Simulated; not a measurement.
# Mo2Se4Cs4, PBE: a self-consistent calculation at fixed positions

Program: an electronic-structure code (development build), plane waves with its own PAW datasets. The cell is a known structure type with other elements put in, then strained and with its atoms displaced. It was generated, and needn't be a real material.

## Input

Lengths are in Å, energies in eV and positions fractional. Keys for the starting density, mixing and convergence are left out.

```yaml
crystal:
  lattice:
    - [0.092258, -0.129516, 6.754589]
    - [7.768604, 0.035131, 0.10475]
    - [3.871325, 7.505391, -3.463688]
  atoms:
    - { symbol: Mo, position: [0.229088, 0.987939, 0.985124] }
    - { symbol: Mo, position: [0.726093, 0.998403, 0.976581] }
    - { symbol: Se, position: [0.891565, 0.305563, 0.780404] }
    - { symbol: Se, position: [0.098718, 0.7285, 0.185385] }
    - { symbol: Se, position: [0.596309, 0.08216, 0.193286] }
    - { symbol: Se, position: [0.393347, 0.93364, 0.810152] }
    - { symbol: Cs, position: [0.153235, 0.173362, 0.304574] }
    - { symbol: Cs, position: [0.854059, 0.816126, 0.729576] }
    - { symbol: Cs, position: [0.344631, 0.490009, 0.691818] }
    - { symbol: Cs, position: [0.656574, 0.544428, 0.287079] }
kpoints:
  mp_grid: { grid: [3, 3, 3], shift: [0.0, 0.0, 0.5] }
magnetization:
  spin_polarized: false
scf:
  occupations: { method: fermi_dirac }
  lower_state_search: "off"
hamiltonian:
  pseudopotentials: { kind: paw }
  xc: pbe
basis:
  ecutwfc: 420
```

## Result

- Free energy: -54476.0177 eV per cell, -5447.6018 eV per atom (its zero depends on the PAW datasets)
- Energy extrapolated to zero smearing: -54475.8664 eV per cell
- Valence electrons: 128
- k-points at the start of the run: 14
- Spin: not polarised

Electrons near each atom are the smooth valence density's integral over a sphere (radii in Å: Mo 1.40, Se 1.40, Cs 1.40). The spheres may overlap, only waves up to 11 Å⁻¹ are summed, and the values aren't ionic charges.

| Atom | Electrons |
|---|---|
| Mo 1 | 12.50 |
| Mo 2 | 12.48 |
| Se 3 | 14.95 |
| Se 4 | 15.08 |
| Se 5 | 14.94 |
| Se 6 | 15.26 |
| Cs 7 | 6.68 |
| Cs 8 | 6.70 |
| Cs 9 | 6.69 |
| Cs 10 | 6.70 |

Long-wave Fourier components of the smooth valence density, as its integral over the cell times exp(-iG·r), in electrons:

| h k l | d, Å | Re | Im |
|---|---|---|---|
| 0 0 1 | 7.419 | 36.9 | 3.90 |
| 0 1 1 | 6.908 | 39.6 | 4.90 |
| 0 1 0 | 6.853 | 36.4 | 2.17 |
| 1 0 -1 | 6.233 | -0.27 | -1.68 |
| 1 0 0 | 6.057 | 0.00 | -0.10 |
| 1 1 0 | 5.165 | -1.76 | -1.08 |
| 1 -1 -1 | 5.027 | -3.28 | -1.04 |
| 1 1 -1 | 4.284 | -27.7 | 3.68 |
| 1 -1 -2 | 4.230 | 24.8 | -1.36 |
| 1 1 1 | 4.194 | 26.2 | 1.52 |
| 0 1 2 | 4.190 | 20.6 | 9.69 |
| 0 1 -1 | 4.153 | 22.4 | 4.09 |
| 1 -1 0 | 4.096 | -30.1 | -4.78 |
| 1 0 -2 | 4.064 | -1.67 | -1.17 |

This state isn't known to be the ground state.
